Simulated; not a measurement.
# Na2B2F8, r2SCAN: a self-consistent calculation at fixed positions

Program: an electronic-structure code (development build), plane waves with its own PAW datasets. The cell is strained, with displaced atoms. It was generated, and needn't be a real material.

## Input

Lengths are in Å, energies in eV and positions fractional. Keys for the starting density, mixing and convergence are left out.

```yaml
crystal:
  lattice:
    - [3.308688, 3.038221, 0.007598]
    - [3.322096, -3.05286, -0.005793]
    - [-0.001793, -0.014525, -6.657303]
  atoms:
    - { symbol: Na, position: [0.656842, 0.336339, 0.737888] }
    - { symbol: Na, position: [0.343169, 0.650388, 0.248481] }
    - { symbol: B, position: [0.178725, 0.84975, 0.753536] }
    - { symbol: B, position: [0.82173, 0.207788, 0.230565] }
    - { symbol: F, position: [0.305175, 0.706514, 0.914981] }
    - { symbol: F, position: [0.700939, 0.321702, 0.406602] }
    - { symbol: F, position: [0.717903, 0.271172, 0.075776] }
    - { symbol: F, position: [0.278494, 0.730591, 0.584729] }
    - { symbol: F, position: [0.218484, 0.147492, 0.749633] }
    - { symbol: F, position: [0.798939, 0.890879, 0.247693] }
    - { symbol: F, position: [0.116373, 0.195593, 0.244474] }
    - { symbol: F, position: [0.853642, 0.82461, 0.731774] }
kpoints:
  mp_grid: { grid: [4, 4, 3], shift: [0.0, 0.0, 0.0] }
magnetization:
  spin_polarized: false
scf:
  occupations: { method: fermi_dirac, width: 0.0128 }
  lower_state_search: "off"
hamiltonian:
  pseudopotentials: { kind: paw }
  xc: r2scan
basis:
  ecutwfc: 500
```

## Result

- Free energy: -9780.8344 eV per cell, -815.0695 eV per atom (its zero depends on the PAW datasets)
- Energy extrapolated to zero smearing: -9780.8344 eV per cell
- Valence electrons: 80
- k-points at the start of the run: 26
- Spin: not polarised

Electrons near each atom are the smooth valence density's integral over a sphere (radii in Å: Na 1.40, B 1.15, F 0.96). The spheres may overlap, only waves up to 11 Å⁻¹ are summed, and the values aren't ionic charges.

| Atom | Electrons |
|---|---|
| Na 1 | 8.36 |
| Na 2 | 8.33 |
| B 3 | 6.66 |
| B 4 | 8.09 |
| F 5 | 6.91 |
| F 6 | 6.91 |
| F 7 | 7.08 |
| F 8 | 6.95 |
| F 9 | 6.90 |
| F 10 | 6.88 |
| F 11 | 6.95 |
| F 12 | 6.83 |

Long-wave Fourier components of the smooth valence density, as its integral over the cell times exp(-iG·r), in electrons:

| h k l | d, Å | Re | Im |
|---|---|---|---|
| 0 0 1 | 6.657 | -0.38 | -0.06 |
| 0 1 0 | 4.496 | 0.85 | -1.50 |
| 1 0 0 | 4.476 | -1.55 | 0.76 |
| 0 1 1 | 3.731 | -3.84 | -0.11 |
| 0 1 -1 | 3.721 | 5.51 | -2.50 |
| 1 0 -1 | 3.721 | -5.54 | 1.22 |
| 1 0 1 | 3.708 | 4.99 | -1.83 |
| 0 0 2 | 3.329 | -28.0 | -2.70 |
| 1 1 0 | 3.315 | 28.4 | -0.08 |
| 1 -1 0 | 3.046 | -5.56 | 1.54 |
| 1 1 -1 | 2.968 | 0.89 | 2.08 |
| 1 1 1 | 2.967 | -0.51 | -1.69 |
| 1 -1 -1 | 2.774 | -17.7 | 3.33 |
| 1 -1 1 | 2.765 | 15.9 | 3.85 |

This state isn't known to be the ground state.
